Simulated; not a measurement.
# Ag2Ga2Se4, CAM-B3LYP: a self-consistent calculation at fixed positions

Program: an electronic-structure code (development build), plane waves with its own PAW datasets. The cell is strained, with displaced atoms. It was generated, and needn't be a real material.

## Input

Lengths are in Å, energies in eV and positions fractional. Keys for the starting density, mixing and convergence are left out.

```yaml
crystal:
  lattice:
    - [0.141175, 5.911004, 0.012607]
    - [5.943858, 0.141175, -0.057886]
    - [3.095083, 3.014641, -5.067168]
  atoms:
    - { symbol: Ag, position: [0.002377, 0.024037, 0.979021] }
    - { symbol: Ag, position: [0.726011, 0.265644, 0.461342] }
    - { symbol: Ga, position: [0.493437, 0.485486, 0.006194] }
    - { symbol: Ga, position: [0.257954, 0.759541, 0.485428] }
    - { symbol: Se, position: [0.348597, 0.410952, 0.767002] }
    - { symbol: Se, position: [0.591851, 0.174631, 0.2195] }
    - { symbol: Se, position: [0.836898, 0.81398, 0.791978] }
    - { symbol: Se, position: [0.154822, 0.648465, 0.231526] }
kpoints:
  mp_grid: { grid: [2, 2, 2], shift: [0, 0, 0] }
magnetization:
  spin_polarized: false
scf:
  occupations: { method: cold, width: 0.157 }
hamiltonian:
  pseudopotentials: { kind: paw }
  xc: cam_b3lyp
basis:
  ecutwfc: 420
```

## Result

The hybrid ran on the mesh above. Its free energy and density were then corrected to a 4×4×4 mesh, by adding the change that a BLYP run showed between the two meshes.

- Free energy: -44736.4431 eV per cell, -5592.0554 eV per atom (its zero depends on the PAW datasets)
- Valence electrons: 128
- k-points at the start of the run: 8
- Spin: not polarised

Electrons near each atom are the smooth valence density's integral over a sphere (radii in Å: Ag 1.40, Ga 1.40, Se 1.40). The spheres may overlap, only waves up to 11 Å⁻¹ are summed, and the values aren't ionic charges.

| Atom | Electrons |
|---|---|
| Ag 1 | 18.23 |
| Ag 2 | 18.11 |
| Ga 3 | 12.98 |
| Ga 4 | 12.19 |
| Se 5 | 15.35 |
| Se 6 | 15.67 |
| Se 7 | 15.28 |
| Se 8 | 15.25 |

Long-wave Fourier components of the smooth valence density, as the integral over the cell of the density times exp(-iG·r), in electrons:

| h k l | d, Å | Re | Im |
|---|---|---|---|
| 0 1 1 | 5.163 | -2.43 | 1.25 |
| 1 0 0 | 5.108 | -2.42 | 1.04 |
| 1 0 1 | 5.085 | 6.37 | 2.48 |
| 0 1 0 | 5.072 | -4.14 | -4.38 |
| 0 0 1 | 5.044 | 9.65 | -3.37 |
| 1 1 1 | 4.291 | 1.26 | -7.97 |
| 1 -1 0 | 4.091 | 0.93 | -5.10 |
| 1 1 2 | 3.286 | 43.8 | -35.9 |
| 1 1 0 | 3.251 | 44.2 | 41.8 |
| 1 -1 -1 | 3.205 | 53.9 | -44.1 |
| 1 -1 1 | 3.150 | 35.6 | 50.7 |
| 0 2 1 | 2.969 | 3.60 | 6.51 |
| 2 0 1 | 2.953 | 0.66 | -0.08 |
| 0 1 2 | 2.952 | 8.77 | -4.16 |

This state isn't known to be the ground state.
